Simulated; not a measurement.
# VPb3B4, r2SCAN: a self-consistent calculation at fixed positions

Program: an electronic-structure code (development build), plane waves with its own PAW datasets. The cell is a known structure type with other elements put in, at an estimated volume. It was generated, and needn't be a real material.

## Input

Lengths are in Å, energies in eV and positions fractional. Keys for the starting density, mixing and convergence are left out.

```yaml
crystal:
  lattice:
    - [5.36625, 0.0, 0.0]
    - [0.0, 5.36625, 0.0]
    - [0.0, 0.0, 5.36625]
  atoms:
    - { symbol: V, position: [0.0, 0.0, 0.0] }
    - { symbol: Pb, position: [0.5, 0.0, 0.0] }
    - { symbol: Pb, position: [0.0, 0.5, 0.0] }
    - { symbol: Pb, position: [0.0, 0.0, 0.5] }
    - { symbol: B, position: [0.235, 0.235, 0.235] }
    - { symbol: B, position: [0.235, 0.765, 0.765] }
    - { symbol: B, position: [0.765, 0.765, 0.235] }
    - { symbol: B, position: [0.765, 0.235, 0.765] }
kpoints:
  mp_grid: { grid: [4, 4, 4], shift: [0.0, 0.0, 0.0] }
magnetization:
  spin_polarized: false
scf:
  occupations: { method: cold, width: 0.048 }
  lower_state_search: "off"
hamiltonian:
  pseudopotentials: { kind: paw }
  xc: r2scan
basis:
  ecutwfc: 500
```

## Result

- Free energy: -39293.2428 eV per cell, -4911.6554 eV per atom (its zero depends on the PAW datasets)
- Energy extrapolated to zero smearing: -39293.2438 eV per cell
- Valence electrons: 67
- k-points at the start of the run: 10
- Spin: not polarised

Electrons near each atom are the smooth valence density's integral over a sphere (radii in Å: V 1.40, Pb 1.40, B 1.15). The spheres may overlap, only waves up to 11 Å⁻¹ are summed, and the values aren't ionic charges.

| Atom | Electrons |
|---|---|
| V 1 | 12.86 |
| Pb 2 | 12.47 |
| Pb 3 | 12.47 |
| Pb 4 | 12.47 |
| B 5 | 2.72 |
| B 6 | 2.72 |
| B 7 | 2.72 |
| B 8 | 2.72 |

Long-wave Fourier components of the smooth valence density, as its integral over the cell times exp(-iG·r), in electrons:

| h k l | d, Å | Re | Im |
|---|---|---|---|
| 0 0 1 | 5.366 | 23.0 | 0.00 |
| 0 1 0 | 5.366 | 23.0 | 0.00 |
| 1 0 0 | 5.366 | 23.0 | 0.00 |
| 0 1 1 | 3.795 | 0.63 | 0.00 |
| 0 1 -1 | 3.795 | 0.63 | 0.00 |
| 1 0 1 | 3.795 | 0.63 | 0.00 |
| 1 0 -1 | 3.795 | 0.63 | 0.00 |
| 1 1 0 | 3.795 | 0.63 | 0.00 |
| 1 -1 0 | 3.795 | 0.63 | 0.00 |
| 1 1 1 | 3.098 | -14.6 | 5.69 |
| 1 1 -1 | 3.098 | -14.6 | -5.69 |
| 1 -1 1 | 3.098 | -14.6 | -5.69 |
| 1 -1 -1 | 3.098 | -14.6 | 5.69 |
| 0 0 2 | 2.683 | 23.3 | 0.00 |

This state isn't known to be the ground state.
